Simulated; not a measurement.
# AgPtGe, PBE: a self-consistent calculation at fixed positions

Program: an electronic-structure code (development build), plane waves with its own PAW datasets. The cell is a known structure type with other elements put in, then strained and with its atoms displaced. It was generated, and needn't be a real material.

## Input

Lengths are in Å, energies in eV and positions fractional. Keys for the starting density, mixing and convergence are left out.

```yaml
crystal:
  lattice:
    - [0.000707, 3.038285, 3.037208]
    - [3.036883, 0.000428, 3.037487]
    - [3.038766, 3.040448, -0.001455]
  atoms:
    - { symbol: Ag, position: [0.257493, 0.313593, 0.22514] }
    - { symbol: Pt, position: [0.480305, 0.462256, 0.571066] }
    - { symbol: Ge, position: [0.001007, 0.95873, 0.980631] }
kpoints:
  mp_grid: { grid: [5, 5, 5], shift: [0.0, 0.0, 0.5] }
magnetization:
  spin_polarized: false
scf:
  occupations: { method: fermi_dirac }
  lower_state_search: "off"
hamiltonian:
  pseudopotentials: { kind: paw }
  xc: pbe
basis:
  ecutwfc: 420
```

## Result

- Free energy: -24406.4619 eV per cell, -8135.4873 eV per atom (its zero depends on the PAW datasets)
- Energy extrapolated to zero smearing: -24406.4362 eV per cell
- Valence electrons: 51
- k-points at the start of the run: 63
- Spin: not polarised

Electrons near each atom are the smooth valence density's integral over a sphere (radii in Å: Ag 1.40, Pt 1.40, Ge 1.40). The spheres may overlap, only waves up to 11 Å⁻¹ are summed, and the values aren't ionic charges.

| Atom | Electrons |
|---|---|
| Ag 1 | 18.64 |
| Pt 2 | 17.08 |
| Ge 3 | 12.90 |

Long-wave Fourier components of the smooth valence density, as its integral over the cell times exp(-iG·r), in electrons:

| h k l | d, Å | Re | Im |
|---|---|---|---|
| 0 0 1 | 3.510 | 1.36 | -7.09 |
| 1 1 1 | 3.508 | 1.38 | 18.2 |
| 0 1 0 | 3.507 | -7.38 | -13.0 |
| 1 0 0 | 3.507 | -2.49 | -15.5 |
| 1 0 1 | 3.039 | 7.39 | -3.80 |
| 1 1 0 | 3.038 | 8.18 | 11.8 |
| 0 1 1 | 3.038 | 7.39 | 4.35 |
| 1 1 2 | 2.149 | 22.1 | -1.23 |
| 0 1 -1 | 2.149 | 20.9 | 0.77 |
| 1 0 -1 | 2.148 | 22.6 | 1.08 |
| 2 1 1 | 2.148 | 23.0 | 0.03 |
| 1 2 1 | 2.148 | 20.3 | -0.18 |
| 1 -1 0 | 2.147 | 23.1 | 0.35 |
| 1 0 2 | 1.833 | 0.75 | 12.4 |

This state isn't known to be the ground state.
